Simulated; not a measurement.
# PtHf, HSE06 with spin-orbit coupling: a self-consistent calculation at fixed positions

Program: an electronic-structure code (development build), plane waves with its own PAW datasets. The cell is a crystal's, with a point defect. It was generated, and needn't be a real material.

## Input

Lengths are in Å, energies in eV and positions fractional. Keys for the starting density, mixing and convergence are left out.

```yaml
crystal:
  lattice:
    - [3.280355, 0.007523, 0.02142]
    - [0.007523, 3.329218, -0.000341]
    - [0.02142, -0.000341, 3.281472]
  atoms:
    - { symbol: Pt, position: [0.959815, 0.889705, 0.992621] }
    - { symbol: Hf, position: [0.543182, 0.47804, 0.45022] }
kpoints:
  mp_grid: { grid: [3, 3, 3], shift: [0, 0, 0] }
magnetization:
  noncollinear: true
  spin_orbit: true
scf:
  occupations: { method: cold, width: 0.0628 }
hamiltonian:
  pseudopotentials: { kind: paw_fr }
  xc: hse06
basis:
  ecutwfc: 420
```

## Result

The hybrid ran on the mesh above. Its free energy and density were then corrected to a 6×5×6 mesh, by adding the change that a PBE run showed between the two meshes.

- Free energy: -28262.0813 eV per cell, -14131.0407 eV per atom (its zero depends on the PAW datasets)
- Valence electrons: 44
- k-points at the start of the run: 14
- Spin: spinor wavefunctions, with every site's spin moment under 0.01 μB

Electrons near each atom are the smooth valence density's integral over a sphere (radii in Å: Pt 1.40, Hf 1.40). The spheres may overlap, only waves up to 11 Å⁻¹ are summed, and the values aren't ionic charges.

| Atom | Electrons |
|---|---|
| Pt 1 | 17.33 |
| Hf 2 | 24.13 |

Long-wave Fourier components of the smooth valence density, as its integral over the cell times exp(-iG·r), in electrons:

| h k l | d, Å | Re | Im |
|---|---|---|---|
| 0 1 0 | 3.329 | -9.19 | 5.15 |
| 0 0 1 | 3.281 | -5.65 | -5.14 |
| 1 0 0 | 3.280 | -6.26 | 7.94 |
| 1 1 0 | 2.342 | 18.8 | 4.71 |
| 0 1 -1 | 2.337 | 20.5 | 2.43 |
| 0 1 1 | 2.337 | 18.8 | 11.7 |
| 1 0 1 | 2.335 | 22.0 | 2.99 |
| 1 -1 0 | 2.331 | 20.3 | -9.10 |
| 1 0 -1 | 2.305 | 19.5 | -6.09 |
| 1 1 1 | 1.915 | -8.21 | 2.75 |
| 1 -1 1 | 1.909 | -6.16 | -1.08 |
| 1 1 -1 | 1.898 | -6.82 | 9.35 |
| 1 -1 -1 | 1.892 | -3.57 | 4.89 |
| 0 2 0 | 1.665 | 9.79 | 6.81 |

This state isn't known to be the ground state.
